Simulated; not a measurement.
# Sb2Ni, a composed functional: a self-consistent calculation at fixed positions

Program: an electronic-structure code (development build), plane waves with its own PAW datasets. The system is an isolated atom, molecule or cluster in a periodic box.

## Input

Lengths are in Å, energies in eV and positions fractional. Keys for the starting density, mixing and convergence are left out.

```yaml
crystal:
  lattice:
    - [10.70227, 0.0, 0.0]
    - [0.0, 11.437467, 0.0]
    - [0.0, 0.0, 12.156503]
  atoms:
    - { symbol: Sb, position: [0.415513025, 0.502957483, 0.456466372] }
    - { symbol: Sb, position: [0.446832665, 0.61119603, 0.634193106] }
    - { symbol: Ni, position: [0.584486975, 0.38880397, 0.365806894] }
kpoints:
  mp_grid: { grid: [1, 1, 1], shift: [0.0, 0.0, 0.0] }
magnetization:
  spin_polarized: false
scf:
  occupations: { method: gaussian, width: 0.0951 }
  lower_state_search: "off"
hamiltonian:
  pseudopotentials: { kind: paw }
  xc: { exchange: pbe, correlation: pbe }
basis:
  ecutwfc: 420
```

## Result

- Free energy: -18803.0843 eV per cell, -6267.6948 eV per atom (its zero depends on the PAW datasets)
- Energy extrapolated to zero smearing: -18803.0532 eV per cell
- Valence electrons: 48
- k-points at the start of the run: 1
- Spin: not polarised

Electrons near each atom are the smooth valence density's integral over a sphere (radii in Å: Sb 1.40, Ni 1.38). The spheres may overlap, only waves up to 11 Å⁻¹ are summed, and the values aren't ionic charges.

| Atom | Electrons |
|---|---|
| Sb 1 | 13.12 |
| Sb 2 | 13.03 |
| Ni 3 | 17.08 |

Long-wave Fourier components of the smooth valence density, as its integral over the cell times exp(-iG·r), in electrons:

| h k l | d, Å | Re | Im |
|---|---|---|---|
| 0 0 1 | 12.156 | -35.2 | -6.21 |
| 0 1 0 | 11.438 | -38.8 | -1.74 |
| 1 0 0 | 10.702 | -40.9 | -3.14 |
| 0 1 1 | 8.330 | 14.4 | 6.85 |
| 0 1 -1 | 8.330 | 43.8 | -4.48 |
| 1 0 1 | 8.033 | 37.8 | 8.50 |
| 1 0 -1 | 8.033 | 22.0 | -0.68 |
| 1 1 0 | 7.815 | 41.4 | 4.72 |
| 1 -1 0 | 7.815 | 24.5 | 2.72 |
| 1 1 1 | 6.574 | -22.9 | -11.2 |
| 1 1 -1 | 6.574 | -37.5 | 1.28 |
| 1 -1 1 | 6.574 | -37.4 | -5.88 |
| 1 -1 -1 | 6.574 | -0.81 | -1.23 |
| 0 0 2 | 6.078 | 7.73 | 10.4 |

This state isn't known to be the ground state.
